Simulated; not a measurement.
# Tl2Si2S3, a composed functional: a self-consistent calculation at fixed positions

Program: an electronic-structure code (development build), plane waves with its own PAW datasets. The cell is a crystal's, with a point defect. It was generated, and needn't be a real material.

## Input

Lengths are in Å, energies in eV and positions fractional. Keys for the starting density, mixing and convergence are left out.

```yaml
crystal:
  lattice:
    - [-0.034422, 0.046996, 6.192558]
    - [3.936749, -3.896574, 3.045191]
    - [3.943543, 3.868946, -3.088389]
  atoms:
    - { symbol: Tl, position: [0.258293, 0.991001, 0.01247] }
    - { symbol: Tl, position: [0.762438, 0.000767, 0.014415] }
    - { symbol: Si, position: [0.707838, 0.535917, 0.479437] }
    - { symbol: Si, position: [0.25089, 0.446997, 0.480235] }
    - { symbol: S, position: [0.652593, 0.437196, 0.775984] }
    - { symbol: S, position: [0.148296, 0.184538, 0.51199] }
    - { symbol: S, position: [0.835155, 0.862757, 0.527949] }
kpoints:
  mp_grid: { grid: [4, 3, 3], shift: [0.0, 0.5, 0.5] }
magnetization:
  spin_polarized: false
scf:
  occupations: { method: fermi_dirac }
  lower_state_search: "off"
hamiltonian:
  pseudopotentials: { kind: paw }
  xc: { exchange: { rpbe: 0.77, b88: 0.23 }, correlation: lda }
basis:
  ecutwfc: 420
```

## Result

- Free energy: -27197.0569 eV per cell, -3885.2938 eV per atom (its zero depends on the PAW datasets)
- Energy extrapolated to zero smearing: -27197.0371 eV per cell
- Valence electrons: 52
- k-points at the start of the run: 19
- Spin: not polarised

Electrons near each atom are the smooth valence density's integral over a sphere (radii in Å: Tl 1.40, Si 1.40, S 1.32). The spheres may overlap, only waves up to 11 Å⁻¹ are summed, and the values aren't ionic charges.

| Atom | Electrons |
|---|---|
| Tl 1 | 11.20 |
| Tl 2 | 11.20 |
| Si 3 | 3.04 |
| Si 4 | 3.35 |
| S 5 | 5.43 |
| S 6 | 5.44 |
| S 7 | 5.24 |

Long-wave Fourier components of the smooth valence density, as its integral over the cell times exp(-iG·r), in electrons:

| h k l | d, Å | Re | Im |
|---|---|---|---|
| 0 1 0 | 5.567 | 16.4 | -2.25 |
| 0 0 1 | 5.529 | 6.86 | 3.27 |
| 1 0 -1 | 4.895 | -0.48 | 2.28 |
| 1 0 0 | 4.888 | 1.96 | 3.77 |
| 1 1 0 | 4.843 | 0.35 | -2.09 |
| 1 1 -1 | 4.817 | 3.68 | -3.98 |
| 0 1 1 | 3.940 | 17.6 | -2.68 |
| 0 1 -1 | 3.906 | 15.0 | 4.64 |
| 2 1 -1 | 3.096 | -8.06 | 0.93 |
| 1 -1 -1 | 3.087 | -9.29 | -2.79 |
| 1 -1 0 | 3.077 | 6.83 | -1.38 |
| 1 0 -2 | 3.056 | 4.42 | -0.74 |
| 1 0 1 | 3.051 | -5.25 | -0.81 |
| 1 1 1 | 3.048 | 4.78 | 1.58 |

This state isn't known to be the ground state.
